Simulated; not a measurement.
# NiSc, r2SCAN: a self-consistent calculation at fixed positions

Program: an electronic-structure code (development build), plane waves with its own PAW datasets. The cell matches entry 1523178 of the Crystallography Open Database, at 1.000 times its volume per atom.

## Input

Lengths are in Å, energies in eV and positions fractional. Keys for the starting density, mixing and convergence are left out.

```yaml
crystal:
  lattice:
    - [3.171083, 0.0, 0.0]
    - [0.0, 3.171083, 0.0]
    - [0.0, 0.0, 3.171083]
  atoms:
    - { symbol: Ni, position: [0.0, 0.0, 0.0] }
    - { symbol: Sc, position: [0.5, 0.5, 0.5] }
kpoints:
  mp_grid: { grid: [6, 6, 6], shift: [0.0, 0.0, 0.0] }
magnetization:
  spin_polarized: false
scf:
  occupations: { method: fermi_dirac }
  lower_state_search: "off"
hamiltonian:
  pseudopotentials: { kind: paw }
  xc: r2scan
basis:
  ecutwfc: 500
```

## Result

- Free energy: -7986.8932 eV per cell, -3993.4466 eV per atom (its zero depends on the PAW datasets)
- Energy extrapolated to zero smearing: -7986.8812 eV per cell
- Valence electrons: 29
- k-points at the start of the run: 20
- Spin: not polarised

Electrons near each atom are the smooth valence density's integral over a sphere (radii in Å: Ni 1.38, Sc 1.40). The spheres may overlap, only waves up to 11 Å⁻¹ are summed, and the values aren't ionic charges.

| Atom | Electrons |
|---|---|
| Ni 1 | 17.69 |
| Sc 2 | 9.61 |

Long-wave Fourier components of the smooth valence density, as its integral over the cell times exp(-iG·r), in electrons:

| h k l | d, Å | Re | Im |
|---|---|---|---|
| 0 0 1 | 3.171 | 7.44 | 0.00 |
| 0 1 0 | 3.171 | 7.44 | 0.00 |
| 1 0 0 | 3.171 | 7.44 | 0.00 |
| 0 1 1 | 2.242 | 16.1 | 0.00 |
| 0 1 -1 | 2.242 | 16.1 | 0.00 |
| 1 0 1 | 2.242 | 16.1 | 0.00 |
| 1 0 -1 | 2.242 | 16.1 | 0.00 |
| 1 1 0 | 2.242 | 16.1 | 0.00 |
| 1 -1 0 | 2.242 | 16.1 | 0.00 |
| 1 1 1 | 1.831 | 6.03 | 0.00 |
| 1 1 -1 | 1.831 | 6.03 | 0.00 |
| 1 -1 1 | 1.831 | 6.03 | 0.00 |
| 1 -1 -1 | 1.831 | 6.03 | 0.00 |
| 0 0 2 | 1.585 | 11.1 | 0.00 |

This state isn't known to be the ground state.
